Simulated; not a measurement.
# Si4Ca4, r2SCAN: a self-consistent calculation at fixed positions

Program: an electronic-structure code (development build), plane waves with its own PAW datasets. The cell is a crystal's, with a point defect. It was generated, and needn't be a real material.

## Input

Lengths are in Å, energies in eV and positions fractional. Keys for the starting density, mixing and convergence are left out.

```yaml
crystal:
  lattice:
    - [-7.577624, 0.032006, -0.015945]
    - [0.018786, -4.461661, -0.017954]
    - [0.001612, 2.251943, 5.161398]
  atoms:
    - { symbol: Si, position: [0.361358, 0.016877, 0.148577] }
    - { symbol: Si, position: [0.896987, 0.079418, 0.203259] }
    - { symbol: Ca, position: [0.133884, 0.941382, 0.889122] }
    - { symbol: Si, position: [0.627304, 0.940748, 0.805744] }
    - { symbol: Ca, position: [0.349483, 0.357558, 0.711048] }
    - { symbol: Ca, position: [0.909911, 0.398414, 0.736296] }
    - { symbol: Ca, position: [0.123741, 0.595002, 0.269602] }
    - { symbol: Si, position: [0.657472, 0.655869, 0.274486] }
kpoints:
  mp_grid: { grid: [3, 5, 4], shift: [0.5, 0.5, 0.0] }
magnetization:
  spin_polarized: false
scf:
  occupations: { method: fermi_dirac }
  lower_state_search: "off"
hamiltonian:
  pseudopotentials: { kind: paw }
  xc: r2scan
basis:
  ecutwfc: 500
```

## Result

- Free energy: -9836.5797 eV per cell, -1229.5725 eV per atom (its zero depends on the PAW datasets)
- Energy extrapolated to zero smearing: -9836.4981 eV per cell
- Valence electrons: 56
- k-points at the start of the run: 31
- Spin: not polarised

Electrons near each atom are the smooth valence density's integral over a sphere (radii in Å: Si 1.40, Ca 1.40). The spheres may overlap, only waves up to 11 Å⁻¹ are summed, and the values aren't ionic charges.

| Atom | Electrons |
|---|---|
| Si 1 | 3.46 |
| Si 2 | 3.37 |
| Ca 3 | 9.29 |
| Si 4 | 3.02 |
| Ca 5 | 8.59 |
| Ca 6 | 8.62 |
| Ca 7 | 8.71 |
| Si 8 | 2.80 |

Long-wave Fourier components of the smooth valence density, as its integral over the cell times exp(-iG·r), in electrons:

| h k l | d, Å | Re | Im |
|---|---|---|---|
| 1 0 0 | 7.577 | 11.0 | -10.8 |
| 0 0 1 | 5.152 | 5.57 | 7.81 |
| 1 0 -1 | 4.269 | 2.63 | -2.07 |
| 1 0 1 | 4.252 | 3.33 | -3.92 |
| 0 1 -1 | 4.106 | -1.67 | 3.35 |
| 0 1 0 | 4.082 | -4.55 | -2.08 |
| 2 0 0 | 3.789 | -0.48 | -0.89 |
| 1 -1 1 | 3.619 | 3.86 | 0.57 |
| 1 -1 0 | 3.608 | -3.30 | -2.50 |
| 1 1 -1 | 3.601 | -0.62 | -3.69 |
| 1 1 0 | 3.580 | -1.08 | 1.79 |
| 2 0 -1 | 3.059 | 9.91 | -4.96 |
| 2 0 1 | 3.046 | -10.6 | -4.19 |
| 2 -1 1 | 2.793 | 16.2 | -7.78 |

This state isn't known to be the ground state.
